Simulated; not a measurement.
# Si2Dy2Al3, r2SCAN: a self-consistent calculation at fixed positions

Program: an electronic-structure code (development build), plane waves with its own PAW datasets. The cell is strained, with displaced atoms. It was generated, and needn't be a real material.

## Input

Lengths are in Å, energies in eV and positions fractional. Keys for the starting density, mixing and convergence are left out.

```yaml
crystal:
  lattice:
    - [0.011888, 3.902569, 0.001774]
    - [4.900858, -1.936315, -0.016927]
    - [1.239413, 0.000874, -6.291669]
  atoms:
    - { symbol: Si, position: [0.094297, 0.185732, 0.358551] }
    - { symbol: Si, position: [0.908978, 0.817054, 0.639363] }
    - { symbol: Dy, position: [0.622502, 0.243395, 0.673894] }
    - { symbol: Dy, position: [0.382197, 0.769206, 0.320024] }
    - { symbol: Al, position: [0.996671, 0.991427, 0.003985] }
    - { symbol: Al, position: [0.305206, 0.614396, 0.861187] }
    - { symbol: Al, position: [0.691195, 0.380127, 0.137958] }
kpoints:
  mp_grid: { grid: [5, 4, 3], shift: [0.0, 0.5, 0.5] }
magnetization:
  spin_polarized: false
scf:
  occupations: { method: methfessel_paxton, width: 0.0593 }
hamiltonian:
  pseudopotentials: { kind: paw }
  xc: r2scan
basis:
  ecutwfc: 500
```

## Result

- Free energy: -24129.2566 eV per cell, -3447.0367 eV per atom (its zero depends on the PAW datasets)
- Energy extrapolated to zero smearing: -24129.2575 eV per cell
- Valence electrons: 57
- k-points at the start of the run: 30
- Spin: not polarised

Electrons near each atom are the smooth valence density's integral over a sphere (radii in Å: Si 1.40, Dy 1.40, Al 1.40). The spheres may overlap, only waves up to 11 Å⁻¹ are summed, and the values aren't ionic charges.

| Atom | Electrons |
|---|---|
| Si 1 | 3.78 |
| Si 2 | 3.76 |
| Dy 3 | 18.07 |
| Dy 4 | 18.09 |
| Al 5 | 2.21 |
| Al 6 | 2.27 |
| Al 7 | 2.29 |

Long-wave Fourier components of the smooth valence density, as its integral over the cell times exp(-iG·r), in electrons:

| h k l | d, Å | Re | Im |
|---|---|---|---|
| 0 0 1 | 6.288 | -14.7 | -0.37 |
| 0 1 0 | 4.811 | 3.85 | -0.07 |
| 0 1 1 | 4.245 | 21.1 | -0.56 |
| 1 0 0 | 3.624 | -17.6 | 0.29 |
| 1 -1 0 | 3.609 | -18.0 | -0.56 |
| 0 1 -1 | 3.503 | -23.6 | 1.59 |
| 1 0 1 | 3.244 | -9.03 | -0.01 |
| 1 -1 -1 | 3.236 | -8.51 | -0.04 |
| 0 0 2 | 3.144 | -15.9 | -0.65 |
| 1 0 -1 | 3.045 | 23.1 | -0.79 |
| 1 -1 1 | 3.034 | 22.8 | 1.01 |
| 0 1 2 | 2.906 | -19.1 | 0.03 |
| 1 1 0 | 2.485 | 13.5 | -0.71 |
| 1 -2 0 | 2.470 | 13.0 | 0.82 |

This state isn't known to be the ground state.
